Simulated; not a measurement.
# Rh2Be4, r2SCAN with spin-orbit coupling: a self-consistent calculation at fixed positions

Program: an electronic-structure code (development build), plane waves with its own PAW datasets. The cell is a known structure type with other elements put in, at an estimated volume. It was generated, and needn't be a real material.

## Input

Lengths are in Å, energies in eV and positions fractional. Keys for the starting density, mixing and convergence are left out.

```yaml
crystal:
  lattice:
    - [-2.449538, 2.449538, 2.155638]
    - [2.449538, -2.449538, 2.155638]
    - [2.449538, 2.449538, -2.155638]
  atoms:
    - { symbol: Rh, position: [0.25, 0.25, 0.0] }
    - { symbol: Rh, position: [0.75, 0.75, 0.0] }
    - { symbol: Be, position: [0.658, 0.158, 0.816] }
    - { symbol: Be, position: [0.158, 0.342, 0.5] }
    - { symbol: Be, position: [0.342, 0.842, 0.184] }
    - { symbol: Be, position: [0.842, 0.658, 0.5] }
kpoints:
  mp_grid: { grid: [6, 6, 5], shift: [0.5, 0.5, 0.5] }
magnetization:
  noncollinear: true
  spin_orbit: true
scf:
  occupations: { method: methfessel_paxton, width: 0.0697 }
hamiltonian:
  pseudopotentials: { kind: paw_fr }
  xc: r2scan
basis:
  ecutwfc: 500
```

## Result

- Free energy: -13184.8002 eV per cell, -2197.4667 eV per atom (its zero depends on the PAW datasets)
- Energy extrapolated to zero smearing: -13184.8002 eV per cell
- Valence electrons: 42
- k-points at the start of the run: 54
- Spin: spinor wavefunctions, with every site's spin moment under 0.01 μB

Electrons near each atom are the smooth valence density's integral over a sphere (radii in Å: Rh 1.40, Be 1.31). The spheres may overlap, only waves up to 11 Å⁻¹ are summed, and the values aren't ionic charges.

| Atom | Electrons |
|---|---|
| Rh 1 | 17.94 |
| Rh 2 | 17.94 |
| Be 3 | 3.03 |
| Be 4 | 3.03 |
| Be 5 | 3.03 |
| Be 6 | 3.03 |

Long-wave Fourier components of the smooth valence density, as its integral over the cell times exp(-iG·r), in electrons:

| h k l | d, Å | Re | Im |
|---|---|---|---|
| 0 0 1 | 3.464 | 23.0 | 0.00 |
| 1 -1 0 | 3.464 | 23.0 | 0.00 |
| 1 -1 -1 | 2.450 | 16.9 | 0.00 |
| 1 -1 1 | 2.450 | 16.9 | 0.00 |
| 1 1 -1 | 2.156 | -14.3 | 0.00 |
| 0 1 1 | 1.953 | 0.12 | 0.00 |
| 1 -2 0 | 1.953 | -0.12 | 0.00 |
| 2 -1 -1 | 1.953 | -0.12 | 0.00 |
| 1 0 1 | 1.953 | -0.12 | 0.00 |
| 1 0 -2 | 1.953 | 0.12 | 0.00 |
| 1 -2 1 | 1.953 | 0.12 | 0.00 |
| 2 -1 0 | 1.953 | 0.12 | 0.00 |
| 0 1 -2 | 1.953 | -0.12 | 0.00 |
| 0 2 -1 | 1.830 | -11.3 | 0.00 |

This state isn't known to be the ground state.
